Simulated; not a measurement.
# RbAg2Sn2, PBEsol: a self-consistent calculation at fixed positions

Program: an electronic-structure code (development build), plane waves with its own PAW datasets. The cell is a known structure type with other elements put in, at an estimated volume, with no exact symmetry. It was generated, and needn't be a real material.

## Input

Lengths are in Å, energies in eV and positions fractional. Keys for the starting density, mixing and convergence are left out.

```yaml
crystal:
  lattice:
    - [0.0166031, 4.8988875, -0.01830296]
    - [4.96258211, 0.0166031, -0.00080681]
    - [2.49054463, 2.47934043, -5.83327908]
  atoms:
    - { symbol: Rb, position: [0.002755, 0.992638, 0.014687] }
    - { symbol: Ag, position: [0.75223, 0.233465, 0.515195] }
    - { symbol: Ag, position: [0.260673, 0.738508, 0.509951] }
    - { symbol: Sn, position: [0.374191, 0.381783, 0.249771] }
    - { symbol: Sn, position: [0.632343, 0.627199, 0.746835] }
kpoints:
  mp_grid: { grid: [4, 4, 3], shift: [0.0, 0.0, 0.5] }
magnetization:
  spin_polarized: false
scf:
  occupations: { method: cold, width: 0.0157 }
  lower_state_search: "off"
hamiltonian:
  pseudopotentials: { kind: paw }
  xc: pbesol
basis:
  ecutwfc: 420
```

## Result

- Free energy: -30161.1831 eV per cell, -6032.2366 eV per atom (its zero depends on the PAW datasets)
- Energy extrapolated to zero smearing: -30161.1829 eV per cell
- Valence electrons: 75
- k-points at the start of the run: 26
- Spin: not polarised

Electrons near each atom are the smooth valence density's integral over a sphere (radii in Å: Rb 1.40, Ag 1.40, Sn 1.40). The spheres may overlap, only waves up to 11 Å⁻¹ are summed, and the values aren't ionic charges.

| Atom | Electrons |
|---|---|
| Rb 1 | 7.47 |
| Ag 2 | 18.02 |
| Ag 3 | 18.02 |
| Sn 4 | 12.20 |
| Sn 5 | 12.25 |

Long-wave Fourier components of the smooth valence density, as its integral over the cell times exp(-iG·r), in electrons:

| h k l | d, Å | Re | Im |
|---|---|---|---|
| 0 0 1 | 5.824 | -26.9 | 2.02 |
| 0 1 1 | 4.566 | -8.66 | -0.03 |
| 0 1 0 | 4.565 | -8.76 | 0.76 |
| 1 0 1 | 4.528 | -8.98 | -0.56 |
| 1 0 0 | 4.504 | -9.43 | 0.23 |
| 1 1 1 | 3.498 | -4.57 | -0.13 |
| 1 -1 0 | 3.475 | -4.39 | 3.40 |
| 0 1 2 | 3.058 | 15.8 | -0.65 |
| 0 1 -1 | 3.057 | 15.0 | 0.00 |
| 1 0 2 | 3.054 | 15.9 | -0.87 |
| 1 0 -1 | 3.032 | 17.2 | -0.01 |
| 1 1 2 | 3.006 | 29.1 | -3.42 |
| 1 1 0 | 2.991 | 29.0 | 1.32 |
| 1 -1 1 | 2.990 | 29.2 | -5.83 |

This state isn't known to be the ground state.
